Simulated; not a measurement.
# Ho3S3I3, a composed functional: a self-consistent calculation at fixed positions

Program: an electronic-structure code (development build), plane waves with its own PAW datasets. The cell is a known structure type with other elements put in, at an estimated volume. It was generated, and needn't be a real material.

## Input

Lengths are in Å, energies in eV and positions fractional. Keys for the starting density, mixing and convergence are left out.

```yaml
crystal:
  lattice:
    - [5.361935, 9.287139, 0.0]
    - [-5.361935, 9.287139, 0.0]
    - [0.0, 0.0, 4.173889]
  atoms:
    - { symbol: Ho, position: [0.814, 0.365, 0.5] }
    - { symbol: Ho, position: [0.365, 0.821, 0.5] }
    - { symbol: Ho, position: [0.821, 0.814, 0.5] }
    - { symbol: S, position: [0.184, 0.184, 0.5] }
    - { symbol: S, position: [0.184, 0.632, 0.5] }
    - { symbol: S, position: [0.632, 0.184, 0.5] }
    - { symbol: I, position: [0.517, 0.981, 0.0] }
    - { symbol: I, position: [0.981, 0.502, 0.0] }
    - { symbol: I, position: [0.502, 0.517, 0.0] }
kpoints:
  mp_grid: { grid: [2, 2, 4], shift: [0.0, 0.0, 0.5] }
magnetization:
  spin_polarized: false
scf:
  occupations: { method: fermi_dirac }
  lower_state_search: standard
hamiltonian:
  pseudopotentials: { kind: paw }
  xc: { exchange: r2scan, correlation: pbe }
basis:
  ecutwfc: 500
```

## Result

- Free energy: -59281.8105 eV per cell, -6586.8678 eV per atom (its zero depends on the PAW datasets)
- Energy extrapolated to zero smearing: -59281.1009 eV per cell
- Valence electrons: 132
- k-points at the start of the run: 4
- Spin: not polarised

Electrons near each atom are the smooth valence density's integral over a sphere (radii in Å: Ho 1.40, S 1.32, I 1.40). The spheres may overlap, only waves up to 11 Å⁻¹ are summed, and the values aren't ionic charges.

| Atom | Electrons |
|---|---|
| Ho 1 | 18.64 |
| Ho 2 | 18.64 |
| Ho 3 | 18.64 |
| S 4 | 4.97 |
| S 5 | 4.97 |
| S 6 | 4.97 |
| I 7 | 15.00 |
| I 8 | 15.00 |
| I 9 | 15.00 |

Long-wave Fourier components of the smooth valence density, as its integral over the cell times exp(-iG·r), in electrons:

| h k l | d, Å | Re | Im |
|---|---|---|---|
| 1 1 0 | 9.287 | -12.1 | -18.5 |
| 0 1 0 | 9.287 | -12.1 | 18.5 |
| 1 0 0 | 9.287 | -12.1 | 18.5 |
| 1 2 0 | 5.362 | -34.0 | 1.14 |
| 1 -1 0 | 5.362 | -34.0 | 1.14 |
| 2 1 0 | 5.362 | -34.0 | -1.14 |
| 2 2 0 | 4.644 | 8.99 | -30.6 |
| 0 2 0 | 4.644 | 8.99 | 30.6 |
| 2 0 0 | 4.644 | 8.99 | 30.6 |
| 0 0 1 | 4.174 | -22.4 | 0.00 |
| 0 1 1 | 3.807 | -15.2 | -9.47 |
| 0 1 -1 | 3.807 | -15.2 | -9.47 |
| 1 0 1 | 3.807 | -15.2 | -9.47 |
| 1 0 -1 | 3.807 | -15.2 | -9.47 |

This state isn't known to be the ground state.
